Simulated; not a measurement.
# H4K2N2, PBE: a self-consistent calculation at fixed positions

Program: an electronic-structure code (development build), plane waves with its own PAW datasets. The cell matches entry 1537494 of the Crystallography Open Database, at 1.037 times its volume per atom.

## Input

Lengths are in Å, energies in eV and positions fractional. Keys for the starting density, mixing and convergence are left out.

```yaml
crystal:
  lattice:
    - [4.641344, 0.0, 0.0]
    - [0.0, 3.951113, 0.0]
    - [-0.636459, 0.0, 6.265854]
  atoms:
    - { symbol: H, position: [0.29, 0.04, 0.88] }
    - { symbol: H, position: [0.71, 0.54, 0.12] }
    - { symbol: H, position: [0.71, 0.96, 0.12] }
    - { symbol: H, position: [0.29, 0.46, 0.88] }
    - { symbol: K, position: [0.228, 0.25, 0.295] }
    - { symbol: K, position: [0.772, 0.75, 0.705] }
    - { symbol: "N", position: [0.289, 0.25, 0.778] }
    - { symbol: "N", position: [0.711, 0.75, 0.222] }
kpoints:
  mp_grid: { grid: [4, 5, 3], shift: [0.0, 0.5, 0.5] }
magnetization:
  spin_polarized: false
scf:
  occupations: { method: fermi_dirac, width: 0.0111 }
  lower_state_search: "off"
hamiltonian:
  pseudopotentials: { kind: paw }
  xc: pbe
basis:
  ecutwfc: 420
```

## Result

- Free energy: -3909.6659 eV per cell, -488.7082 eV per atom (its zero depends on the PAW datasets)
- Energy extrapolated to zero smearing: -3909.6659 eV per cell
- Valence electrons: 32
- k-points at the start of the run: 21
- Spin: not polarised

Electrons near each atom are the smooth valence density's integral over a sphere (radii in Å: H 0.66, K 1.40, N 1.02). The spheres may overlap, only waves up to 11 Å⁻¹ are summed, and the values aren't ionic charges.

| Atom | Electrons |
|---|---|
| H 1 | 0.92 |
| H 2 | 0.92 |
| H 3 | 0.92 |
| H 4 | 0.92 |
| K 5 | 7.83 |
| K 6 | 7.83 |
| N 7 | 5.11 |
| N 8 | 5.11 |

Long-wave Fourier components of the smooth valence density, as its integral over the cell times exp(-iG·r), in electrons:

| h k l | d, Å | Re | Im |
|---|---|---|---|
| 0 0 1 | 6.266 | -0.10 | 0.00 |
| 1 0 0 | 4.618 | -1.06 | 0.00 |
| 1 0 -1 | 3.911 | 0.55 | 0.00 |
| 1 0 1 | 3.550 | -3.00 | 0.00 |
| 0 1 1 | 3.342 | -2.36 | 0.00 |
| 0 1 -1 | 3.342 | 2.36 | 0.00 |
| 0 0 2 | 3.133 | -15.7 | 0.00 |
| 1 1 0 | 3.002 | -17.6 | 0.00 |
| 1 -1 0 | 3.002 | 17.6 | 0.00 |
| 1 1 -1 | 2.780 | 4.07 | 0.00 |
| 1 -1 -1 | 2.780 | -4.07 | 0.00 |
| 1 0 -2 | 2.724 | -8.62 | 0.00 |
| 1 1 1 | 2.641 | -1.66 | 0.00 |
| 1 -1 1 | 2.641 | 1.66 | 0.00 |

This state isn't known to be the ground state.
